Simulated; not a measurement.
# O3PrCr, PBE: a self-consistent calculation at fixed positions

Program: an electronic-structure code (development build), plane waves with its own PAW datasets. The cell is a slab in vacuum. It was generated, and needn't be a real material.

## Input

Lengths are in Å, energies in eV and positions fractional. Keys for the starting density, mixing and convergence are left out.

```yaml
crystal:
  lattice:
    - [3.815243, 0.0, 0.0]
    - [-0.107634, -3.929965, 0.0]
    - [0.0, 0.0, 18.98880881]
  atoms:
    - { symbol: O, position: [0.996892, 0.486847, 0.45093754] }
    - { symbol: O, position: [0.502984, 0.529188, 0.54411163] }
    - { symbol: O, position: [0.498067, 0.046475, 0.44763208] }
    - { symbol: Pr, position: [0.979946, 0.03649, 0.55236792], spin: 2.0 }
    - { symbol: Cr, position: [0.507821, 0.47889, 0.4519196], spin: 3.0 }
kpoints:
  mp_grid: { grid: [5, 5, 1], shift: [0.0, 0.0, 0.0] }
magnetization:
  spin_polarized: true
scf:
  occupations: { method: fermi_dirac }
hamiltonian:
  pseudopotentials: { kind: paw }
  xc: pbe
efield:
  axis: 3
  dipole_correction: true
basis:
  ecutwfc: 420
```

## Result

- Free energy: -12016.9884 eV per cell, -2403.3977 eV per atom (its zero depends on the PAW datasets)
- Energy extrapolated to zero smearing: -12016.8718 eV per cell
- Valence electrons: 45
- k-points at the start of the run: 13
- Spin: collinear
- Total spin moment of the cell: about 5.0 μB

Electrons near each atom are the smooth valence density's integral over a sphere (radii in Å: O 0.95, Pr 1.40, Cr 1.40). The spheres may overlap, only waves up to 11 Å⁻¹ are summed, and the values aren't ionic charges. The spin moments are the program's own, from other spheres that don't overlap.

| Atom | Electrons | Spin moment, μB |
|---|---|---|
| O 1 | 5.68 | -0.03 |
| O 2 | 5.68 | -0.01 |
| O 3 | 5.70 | 0.00 |
| Pr 4 | 10.37 | 2.31 |
| Cr 5 | 14.92 | 1.62 |

Long-wave Fourier components of the smooth valence density, as its integral over the cell times exp(-iG·r), in electrons:

| h k l | d, Å | Re | Im |
|---|---|---|---|
| 0 0 1 | 18.989 | -42.2 | -2.18 |
| 0 0 2 | 9.494 | 34.6 | 4.37 |
| 0 0 3 | 6.330 | -23.9 | -6.30 |
| 0 0 4 | 4.747 | 12.0 | 7.62 |
| 0 1 0 | 3.930 | -8.37 | -4.13 |
| 0 1 1 | 3.848 | 7.39 | 7.81 |
| 0 1 -1 | 3.848 | 8.87 | -0.08 |
| 1 0 0 | 3.814 | -8.15 | 1.58 |
| 0 0 5 | 3.798 | -0.86 | -8.09 |
| 1 0 1 | 3.739 | 7.70 | 2.54 |
| 1 0 -1 | 3.739 | 8.01 | -5.51 |
| 0 1 2 | 3.631 | -5.98 | -10.4 |
| 0 1 -2 | 3.631 | -8.77 | 4.10 |
| 1 0 2 | 3.539 | -6.68 | -6.11 |

This state isn't known to be the ground state. An open f shell has many self-consistent states, and a run often ends in a higher one.
